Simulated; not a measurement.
# I8Au2Li2, PBE: a self-consistent calculation at fixed positions

Program: an electronic-structure code (development build), plane waves with its own PAW datasets. The cell is a slab in vacuum. It was generated, and needn't be a real material.

## Input

Lengths are in Å, energies in eV and positions fractional. Keys for the starting density, mixing and convergence are left out.

```yaml
crystal:
  lattice:
    - [7.20901, 0.0, 0.0]
    - [-0.432086, 12.95611, 0.0]
    - [0.0, 0.0, 13.342105]
  atoms:
    - { symbol: I, position: [0.309563, 0.119802, 0.271485] }
    - { symbol: I, position: [0.174457, 0.394149, 0.126932] }
    - { symbol: I, position: [0.660232, 0.867996, 0.32355] }
    - { symbol: I, position: [0.814673, 0.607152, 0.138368] }
    - { symbol: Au, position: [0.962336, 0.998285, 0.276958] }
    - { symbol: Au, position: [0.52114, 0.483599, 0.131336] }
    - { symbol: I, position: [0.845828, 0.140182, 0.080795] }
    - { symbol: I, position: [0.65225, 0.35476, 0.242176] }
    - { symbol: I, position: [0.141766, 0.853546, 0.174692] }
    - { symbol: I, position: [0.31508, 0.624783, 0.042293] }
    - { symbol: Li, position: [0.497208, 0.962121, 0.140904] }
    - { symbol: Li, position: [0.971589, 0.502076, 0.303383] }
kpoints:
  mp_grid: { grid: [3, 2, 1], shift: [0.0, 0.5, 0.0] }
magnetization:
  spin_polarized: false
scf:
  occupations: { method: fermi_dirac }
  lower_state_search: "off"
hamiltonian:
  pseudopotentials: { kind: paw }
  xc: pbe
basis:
  ecutwfc: 420
```

## Result

- Free energy: -86813.4101 eV per cell, -7234.4508 eV per atom (its zero depends on the PAW datasets)
- Energy extrapolated to zero smearing: -86813.2594 eV per cell
- Valence electrons: 180
- k-points at the start of the run: 3
- Spin: not polarised

Electrons near each atom are the smooth valence density's integral over a sphere (radii in Å: I 1.40, Au 1.40, Li 1.40). The spheres may overlap, only waves up to 11 Å⁻¹ are summed, and the values aren't ionic charges.

| Atom | Electrons |
|---|---|
| I 1 | 14.99 |
| I 2 | 15.02 |
| I 3 | 15.03 |
| I 4 | 15.09 |
| Au 5 | 17.64 |
| Au 6 | 17.96 |
| I 7 | 14.99 |
| I 8 | 15.16 |
| I 9 | 15.04 |
| I 10 | 15.04 |
| Li 11 | 2.30 |
| Li 12 | 2.28 |

Long-wave Fourier components of the smooth valence density, as its integral over the cell times exp(-iG·r), in electrons:

| h k l | d, Å | Re | Im |
|---|---|---|---|
| 0 0 1 | 13.342 | 61.6 | -136 |
| 0 1 0 | 12.956 | -3.66 | -1.09 |
| 0 1 1 | 9.295 | -38.8 | -7.69 |
| 0 1 -1 | 9.295 | -29.4 | 7.77 |
| 1 0 0 | 7.205 | 2.24 | 5.15 |
| 0 0 2 | 6.671 | -49.4 | -60.3 |
| 0 2 0 | 6.478 | 33.9 | 3.94 |
| 1 -1 0 | 6.388 | 27.0 | 0.18 |
| 1 0 1 | 6.340 | 11.0 | -13.9 |
| 1 0 -1 | 6.340 | -6.35 | -7.23 |
| 1 1 0 | 6.210 | 31.9 | 4.50 |
| 0 1 2 | 5.931 | -30.4 | 51.9 |
| 0 1 -2 | 5.931 | -23.8 | -33.6 |
| 0 2 1 | 5.827 | 26.7 | -48.7 |

This state isn't known to be the ground state.
